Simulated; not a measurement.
# O4Cs2Nd2, LDA: a self-consistent calculation at fixed positions

Program: an electronic-structure code (development build), plane waves with its own PAW datasets. The cell is strained, with displaced atoms. It was generated, and needn't be a real material.

## Input

Lengths are in Å, energies in eV and positions fractional. Keys for the starting density, mixing and convergence are left out.

```yaml
crystal:
  lattice:
    - [3.678743, -0.000483, -0.000431]
    - [-1.83979, 3.185056, 0.0006]
    - [-0.001609, 0.001662, 13.745808]
  atoms:
    - { symbol: O, position: [0.313725, 0.65891, 0.411811] }
    - { symbol: O, position: [0.681374, 0.382494, 0.932382] }
    - { symbol: O, position: [0.308965, 0.733695, 0.061271] }
    - { symbol: O, position: [0.667487, 0.295794, 0.558934] }
    - { symbol: Cs, position: [0.65883, 0.317107, 0.232698] }
    - { symbol: Cs, position: [0.37478, 0.781257, 0.749125] }
    - { symbol: Nd, position: [0.999702, 0.966287, 0.494667] }
    - { symbol: Nd, position: [0.933669, 0.97871, 0.005547] }
kpoints:
  mp_grid: { grid: [6, 6, 2], shift: [0.0, 0.0, 0.0] }
magnetization:
  spin_polarized: false
scf:
  occupations: { method: fermi_dirac }
  lower_state_search: "off"
hamiltonian:
  pseudopotentials: { kind: paw }
  xc: lda
basis:
  ecutwfc: 420
```

## Result

- Free energy: -27525.9354 eV per cell, -3440.7419 eV per atom (its zero depends on the PAW datasets)
- Energy extrapolated to zero smearing: -27525.3663 eV per cell
- Valence electrons: 70
- k-points at the start of the run: 40
- Spin: not polarised

Electrons near each atom are the smooth valence density's integral over a sphere (radii in Å: O 0.95, Cs 1.40, Nd 1.40). The spheres may overlap, only waves up to 11 Å⁻¹ are summed, and the values aren't ionic charges.

| Atom | Electrons |
|---|---|
| O 1 | 5.56 |
| O 2 | 5.61 |
| O 3 | 5.69 |
| O 4 | 5.62 |
| Cs 5 | 6.72 |
| Cs 6 | 6.71 |
| Nd 7 | 11.68 |
| Nd 8 | 11.90 |

Long-wave Fourier components of the smooth valence density, as its integral over the cell times exp(-iG·r), in electrons:

| h k l | d, Å | Re | Im |
|---|---|---|---|
| 0 0 1 | 13.746 | 1.19 | -1.63 |
| 0 0 2 | 6.873 | 24.5 | 0.03 |
| 0 0 3 | 4.582 | 0.26 | -2.59 |
| 0 0 4 | 3.437 | 19.4 | 0.59 |
| 1 -1 0 | 3.186 | -2.54 | -2.31 |
| 1 0 0 | 3.185 | 1.43 | 2.96 |
| 0 1 0 | 3.185 | 5.23 | 3.61 |
| 1 -1 -1 | 3.104 | -1.67 | 0.99 |
| 1 -1 1 | 3.103 | 1.35 | 0.65 |
| 1 0 -1 | 3.103 | 1.75 | 3.78 |
| 1 0 1 | 3.103 | -2.51 | 1.75 |
| 0 1 1 | 3.103 | 0.58 | 2.46 |
| 0 1 -1 | 3.103 | -1.06 | 0.37 |
| 1 -1 -2 | 2.891 | 9.93 | -2.79 |

This state isn't known to be the ground state.
